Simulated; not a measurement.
# In2Se3STl2, HSE06: a self-consistent calculation at fixed positions

Program: an electronic-structure code (development build), plane waves with its own PAW datasets. The cell is a crystal's, with a point defect. It was generated, and needn't be a real material.

## Input

Lengths are in Å, energies in eV and positions fractional. Keys for the starting density, mixing and convergence are left out.

```yaml
crystal:
  lattice:
    - [-4.078698, 4.071455, 3.375403]
    - [4.151368, -4.089777, 3.482786]
    - [4.060583, 4.071661, -3.397024]
  atoms:
    - { symbol: In, position: [0.760641, 0.267744, 0.534638] }
    - { symbol: In, position: [0.308248, 0.784553, 0.570375] }
    - { symbol: Se, position: [0.640782, 0.123962, 0.8784] }
    - { symbol: S, position: [0.189185, 0.338998, 0.484367] }
    - { symbol: Se, position: [0.326467, 0.823263, 0.15199] }
    - { symbol: Se, position: [0.78566, 0.665391, 0.513804] }
    - { symbol: Tl, position: [0.238969, 0.230519, 0.97066] }
    - { symbol: Tl, position: [0.731085, 0.704636, 0.970001] }
kpoints:
  mp_grid: { grid: [2, 2, 2], shift: [0, 0, 0] }
magnetization:
  spin_polarized: false
scf:
  occupations: { method: fermi_dirac }
hamiltonian:
  pseudopotentials: { kind: paw }
  xc: hse06
basis:
  ecutwfc: 420
```

## Result

The hybrid ran on the mesh above. Its free energy and density were then corrected to a 4×4×3 mesh, by adding the change that a PBE run showed between the two meshes.

- Free energy: -51415.3137 eV per cell, -6426.9142 eV per atom (its zero depends on the PAW datasets)
- Valence electrons: 106
- k-points at the start of the run: 8
- Spin: not polarised

Electrons near each atom are the smooth valence density's integral over a sphere (radii in Å: In 1.40, Se 1.40, S 1.32, Tl 1.40). The spheres may overlap, only waves up to 11 Å⁻¹ are summed, and the values aren't ionic charges.

| Atom | Electrons |
|---|---|
| In 1 | 11.24 |
| In 2 | 11.58 |
| Se 3 | 15.22 |
| S 4 | 5.16 |
| Se 5 | 14.89 |
| Se 6 | 14.90 |
| Tl 7 | 11.13 |
| Tl 8 | 11.16 |

Long-wave Fourier components of the smooth valence density, as its integral over the cell times exp(-iG·r), in electrons:

| h k l | d, Å | Re | Im |
|---|---|---|---|
| 1 -1 0 | 5.794 | -15.6 | -5.26 |
| 0 0 1 | 5.769 | 0.03 | 9.76 |
| 0 1 0 | 5.318 | 6.02 | 10.3 |
| 0 1 -1 | 5.259 | 4.31 | -9.12 |
| 1 0 0 | 5.231 | -14.0 | 8.24 |
| 1 0 -1 | 5.209 | 4.53 | -7.72 |
| 1 -1 -1 | 4.105 | 6.50 | 4.35 |
| 1 -1 1 | 4.072 | 6.87 | 3.64 |
| 1 1 -1 | 3.429 | 2.81 | 10.7 |
| 1 -2 0 | 3.266 | -29.3 | 0.88 |
| 0 1 1 | 3.251 | 25.7 | -5.19 |
| 1 -2 1 | 3.244 | 13.9 | 1.65 |
| 1 0 1 | 3.222 | -24.4 | -10.7 |
| 0 1 -2 | 3.210 | -31.9 | -1.71 |

This state isn't known to be the ground state.
